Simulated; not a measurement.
# Ca2Mg4Sb4, a composed functional: a self-consistent calculation at fixed positions

Program: an electronic-structure code (development build), plane waves with its own PAW datasets. The cell is strained, with displaced atoms. It was generated, and needn't be a real material.

## Input

Lengths are in Å, energies in eV and positions fractional. Keys for the starting density, mixing and convergence are left out.

```yaml
crystal:
  lattice:
    - [7.011654, 3.915146, 0.216732]
    - [-2.429167, 4.074407, 0.061037]
    - [0.126628, 0.187751, 7.285073]
  atoms:
    - { symbol: Ca, position: [0.011317, 0.996634, 0.990317] }
    - { symbol: Ca, position: [0.486328, 0.502279, 0.9938] }
    - { symbol: Mg, position: [0.167088, 0.488043, 0.653388] }
    - { symbol: Mg, position: [0.662569, 0.028727, 0.619706] }
    - { symbol: Mg, position: [0.320107, 0.017199, 0.378323] }
    - { symbol: Mg, position: [0.834953, 0.458398, 0.389613] }
    - { symbol: Sb, position: [0.16353, 0.490728, 0.247712] }
    - { symbol: Sb, position: [0.6454, 0.987043, 0.244652] }
    - { symbol: Sb, position: [0.330962, 0.985893, 0.748766] }
    - { symbol: Sb, position: [0.836238, 0.484977, 0.755586] }
kpoints:
  mp_grid: { grid: [3, 4, 3], shift: [0.0, 0.5, 0.0] }
magnetization:
  spin_polarized: false
scf:
  occupations: { method: cold, width: 0.0412 }
  lower_state_search: "off"
hamiltonian:
  pseudopotentials: { kind: paw }
  xc:
    exchange: { pbe: { weight: 1.0, kappa: 0.975, mu: 0.2012 } }
    correlation: lda
basis:
  ecutwfc: 420
```

## Result

- Free energy: -37531.0523 eV per cell, -3753.1052 eV per atom (its zero depends on the PAW datasets)
- Energy extrapolated to zero smearing: -37531.0523 eV per cell
- Valence electrons: 120
- k-points at the start of the run: 18
- Spin: not polarised

Electrons near each atom are the smooth valence density's integral over a sphere (radii in Å: Ca 1.40, Mg 1.40, Sb 1.40). The spheres may overlap, only waves up to 11 Å⁻¹ are summed, and the values aren't ionic charges.

| Atom | Electrons |
|---|---|
| Ca 1 | 8.40 |
| Ca 2 | 8.41 |
| Mg 3 | 8.97 |
| Mg 4 | 8.96 |
| Mg 5 | 9.00 |
| Mg 6 | 8.95 |
| Sb 7 | 13.36 |
| Sb 8 | 13.33 |
| Sb 9 | 13.43 |
| Sb 10 | 13.39 |

Long-wave Fourier components of the smooth valence density, as the integral over the cell of the density times exp(-iG·r), in electrons:

| h k l | d, Å | Re | Im |
|---|---|---|---|
| 1 0 0 | 8.018 | -0.36 | -3.03 |
| 0 0 1 | 7.275 | -7.18 | 2.37 |
| 1 0 1 | 5.543 | 0.16 | 0.16 |
| 1 0 -1 | 5.245 | 0.30 | -3.71 |
| 0 1 0 | 4.740 | 0.11 | -4.76 |
| 1 -1 0 | 4.134 | -27.7 | 1.11 |
| 1 1 0 | 4.029 | -23.0 | -3.12 |
| 0 1 1 | 4.023 | -1.40 | 2.26 |
| 2 0 0 | 4.009 | -21.9 | -1.95 |
| 0 1 -1 | 3.922 | -1.11 | 5.25 |
| 0 0 2 | 3.637 | -29.1 | 1.24 |
| 1 1 1 | 3.604 | 37.0 | 5.25 |
| 1 -1 1 | 3.601 | 40.7 | -0.38 |
| 2 0 1 | 3.596 | 4.76 | -2.74 |

This state isn't known to be the ground state.
